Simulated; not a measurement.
# Nb2I, r2SCAN: a self-consistent calculation at fixed positions

Program: an electronic-structure code (development build), plane waves with its own PAW datasets. The cell is a known structure type with other elements put in, at an estimated volume. It was generated, and needn't be a real material.

## Input

Lengths are in Å, energies in eV and positions fractional. Keys for the starting density, mixing and convergence are left out.

```yaml
crystal:
  lattice:
    - [3.8479394, 0.0, 0.0]
    - [-1.92397021, 3.33241519, 0.0]
    - [0.0, 0.0, 6.12815898]
  atoms:
    - { symbol: Nb, position: [0.3333, 0.6667, 0.25201] }
    - { symbol: Nb, position: [0.6667, 0.3333, 0.74799] }
    - { symbol: I, position: [0.0, 0.0, 0.0] }
kpoints:
  mp_grid: { grid: [5, 5, 3], shift: [0.0, 0.0, 0.5] }
magnetization:
  spin_polarized: false
scf:
  occupations: { method: fermi_dirac }
  lower_state_search: "off"
hamiltonian:
  pseudopotentials: { kind: paw }
  xc: r2scan
basis:
  ecutwfc: 500
```

## Result

- Free energy: -16650.2934 eV per cell, -5550.0978 eV per atom (its zero depends on the PAW datasets)
- Energy extrapolated to zero smearing: -16650.2348 eV per cell
- Valence electrons: 43
- k-points at the start of the run: 24
- Spin: not polarised

Electrons near each atom are the smooth valence density's integral over a sphere (radii in Å: Nb 1.40, I 1.40). The spheres may overlap, only waves up to 11 Å⁻¹ are summed, and the values aren't ionic charges.

| Atom | Electrons |
|---|---|
| Nb 1 | 11.17 |
| Nb 2 | 11.17 |
| I 3 | 15.49 |

Long-wave Fourier components of the smooth valence density, as its integral over the cell times exp(-iG·r), in electrons:

| h k l | d, Å | Re | Im |
|---|---|---|---|
| 0 0 1 | 6.128 | 14.3 | 0.00 |
| 0 1 0 | 3.332 | 3.40 | 0.00 |
| 1 0 0 | 3.332 | 3.40 | 0.00 |
| 1 -1 0 | 3.332 | 3.39 | 0.00 |
| 0 0 2 | 3.064 | -3.44 | 0.00 |
| 0 1 1 | 2.928 | 21.2 | 0.00 |
| 0 1 -1 | 2.928 | -1.45 | 0.00 |
| 1 0 1 | 2.928 | -1.45 | 0.00 |
| 1 0 -1 | 2.928 | 21.2 | 0.00 |
| 1 -1 1 | 2.928 | 21.2 | 0.00 |
| 1 -1 -1 | 2.928 | -1.44 | 0.00 |
| 0 1 2 | 2.256 | 12.1 | 0.00 |
| 0 1 -2 | 2.256 | 12.2 | 0.00 |
| 1 0 2 | 2.256 | 12.2 | 0.00 |

This state isn't known to be the ground state.
